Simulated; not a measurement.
# Au2Ag2Te8, r2SCAN: a self-consistent calculation at fixed positions

Program: an electronic-structure code (development build), plane waves with its own PAW datasets. The cell is a slab in vacuum. It was generated, and needn't be a real material.

## Input

Lengths are in Å, energies in eV and positions fractional. Keys for the starting density, mixing and convergence are left out.

```yaml
crystal:
  lattice:
    - [8.963161, 0.0, 0.0]
    - [0.131676, 4.58728, 0.0]
    - [0.0, 0.0, 25.02495906]
  atoms:
    - { symbol: Au, position: [0.105872, 0.958967, 0.39833621] }
    - { symbol: Au, position: [0.752359, 0.955799, 0.56823603] }
    - { symbol: Ag, position: [0.428744, 0.42435, 0.4914352] }
    - { symbol: Ag, position: [0.085957, 0.49113, 0.66033911] }
    - { symbol: Te, position: [0.283392, 0.94468, 0.63866633] }
    - { symbol: Te, position: [0.524257, 0.067033, 0.3396609] }
    - { symbol: Te, position: [0.167241, 0.016732, 0.50973827] }
    - { symbol: Te, position: [0.637015, 0.948213, 0.46703023] }
    - { symbol: Te, position: [0.299422, 0.412692, 0.38670048] }
    - { symbol: Te, position: [0.534256, 0.389308, 0.58793403] }
    - { symbol: Te, position: [0.844965, 0.580392, 0.42386617] }
    - { symbol: Te, position: [0.936083, 0.551235, 0.56641719] }
kpoints:
  mp_grid: { grid: [2, 4, 1], shift: [0.5, 0.5, 0.0] }
magnetization:
  spin_polarized: false
scf:
  occupations: { method: fermi_dirac }
  lower_state_search: "off"
hamiltonian:
  pseudopotentials: { kind: paw }
  xc: r2scan
efield:
  axis: 3
  dipole_correction: true
basis:
  ecutwfc: 500
```

## Result

- Free energy: -97489.6792 eV per cell, -8124.1399 eV per atom (its zero depends on the PAW datasets)
- Energy extrapolated to zero smearing: -97489.5774 eV per cell
- Valence electrons: 204
- k-points at the start of the run: 4
- Spin: not polarised

Electrons near each atom are the smooth valence density's integral over a sphere (radii in Å: Au 1.40, Ag 1.40, Te 1.40). The spheres may overlap, only waves up to 11 Å⁻¹ are summed, and the values aren't ionic charges.

| Atom | Electrons |
|---|---|
| Au 1 | 17.72 |
| Au 2 | 17.93 |
| Ag 3 | 18.04 |
| Ag 4 | 17.93 |
| Te 5 | 13.94 |
| Te 6 | 13.95 |
| Te 7 | 13.89 |
| Te 8 | 14.01 |
| Te 9 | 14.00 |
| Te 10 | 14.00 |
| Te 11 | 13.99 |
| Te 12 | 14.10 |

Long-wave Fourier components of the smooth valence density, as its integral over the cell times exp(-iG·r), in electrons:

| h k l | d, Å | Re | Im |
|---|---|---|---|
| 0 0 1 | 25.025 | -165 | 5.05 |
| 0 0 2 | 12.512 | 76.4 | -5.35 |
| 1 0 0 | 8.960 | -3.64 | -17.0 |
| 1 0 1 | 8.435 | 6.18 | 22.1 |
| 1 0 -1 | 8.435 | 2.23 | -7.93 |
| 0 0 3 | 8.342 | 4.64 | 1.09 |
| 1 0 2 | 7.285 | -1.30 | 1.68 |
| 1 0 -2 | 7.285 | -11.2 | 25.5 |
| 0 0 4 | 6.256 | -37.1 | 2.47 |
| 1 0 3 | 6.105 | -8.32 | -32.5 |
| 1 0 -3 | 6.105 | 28.5 | -19.1 |
| 1 0 4 | 5.129 | 11.0 | 36.4 |
| 1 0 -4 | 5.129 | -40.5 | -2.95 |
| 0 0 5 | 5.005 | 24.5 | -0.28 |

This state isn't known to be the ground state.
